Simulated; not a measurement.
# Rh2P2O4H4, a composed functional: a self-consistent calculation at fixed positions

Program: an electronic-structure code (development build), plane waves with its own PAW datasets. The cell is a known structure type with other elements put in, then strained and with its atoms displaced. It was generated, and needn't be a real material.

## Input

Lengths are in Å, energies in eV and positions fractional. Keys for the starting density, mixing and convergence are left out.

```yaml
crystal:
  lattice:
    - [5.5057, 0.147248, 0.030049]
    - [0.085165, 3.226515, -0.030811]
    - [-1.606773, -0.09805, 5.587769]
  atoms:
    - { symbol: Rh, position: [0.287634, 0.250824, 0.114544] }
    - { symbol: Rh, position: [0.715353, 0.753104, 0.887715] }
    - { symbol: P, position: [0.227746, 0.744936, 0.4199] }
    - { symbol: P, position: [0.774228, 0.246479, 0.56909] }
    - { symbol: O, position: [0.108503, 0.751278, 0.911353] }
    - { symbol: O, position: [0.896917, 0.251972, 0.098088] }
    - { symbol: H, position: [0.132384, 0.759701, 0.770577] }
    - { symbol: H, position: [0.869962, 0.246073, 0.236585] }
    - { symbol: O, position: [0.546667, 0.744369, 0.164584] }
    - { symbol: O, position: [0.451389, 0.239148, 0.841491] }
    - { symbol: H, position: [0.650122, 0.75081, 0.301047] }
    - { symbol: H, position: [0.341131, 0.249592, 0.700927] }
kpoints:
  mp_grid: { grid: [4, 6, 3], shift: [0.0, 0.5, 0.5] }
magnetization:
  spin_polarized: false
scf:
  occupations: { method: fermi_dirac }
  lower_state_search: "off"
hamiltonian:
  pseudopotentials: { kind: paw }
  xc:
    exchange: { pbe: { weight: 1.0, kappa: 0.607, mu: 0.1069 } }
    correlation: pbe
basis:
  ecutwfc: 420
```

## Result

- Free energy: -16381.2726 eV per cell, -1365.1061 eV per atom (its zero depends on the PAW datasets)
- Energy extrapolated to zero smearing: -16381.1830 eV per cell
- Valence electrons: 72
- k-points at the start of the run: 36
- Spin: not polarised

Electrons near each atom are the smooth valence density's integral over a sphere (radii in Å: Rh 1.40, P 1.39, O 0.95, H 0.66). The spheres may overlap, only waves up to 11 Å⁻¹ are summed, and the values aren't ionic charges.

| Atom | Electrons |
|---|---|
| Rh 1 | 16.68 |
| Rh 2 | 16.56 |
| P 3 | 4.30 |
| P 4 | 4.26 |
| O 5 | 5.95 |
| O 6 | 5.95 |
| H 7 | 1.38 |
| H 8 | 1.41 |
| O 9 | 5.98 |
| O 10 | 5.95 |
| H 11 | 1.47 |
| H 12 | 1.34 |

Long-wave Fourier components of the smooth valence density, as its integral over the cell times exp(-iG·r), in electrons:

| h k l | d, Å | Re | Im |
|---|---|---|---|
| 0 0 1 | 5.596 | 30.0 | -0.76 |
| 1 0 0 | 5.295 | -7.08 | -0.17 |
| 1 0 -1 | 4.501 | 8.25 | -0.30 |
| 1 0 1 | 3.413 | -12.2 | -0.17 |
| 0 1 0 | 3.223 | 0.31 | 0.00 |
| 0 1 -1 | 2.817 | 9.67 | -0.46 |
| 1 1 0 | 2.811 | -14.2 | 0.15 |
| 1 0 -2 | 2.807 | 15.9 | 0.21 |
| 0 0 2 | 2.798 | 2.15 | 0.08 |
| 0 1 1 | 2.769 | -9.18 | 0.78 |
| 1 -1 0 | 2.699 | 13.6 | 0.10 |
| 1 1 -1 | 2.691 | -4.95 | 0.72 |
| 2 0 -1 | 2.691 | -11.5 | 0.39 |
| 2 0 0 | 2.648 | -11.2 | 0.35 |

This state isn't known to be the ground state.
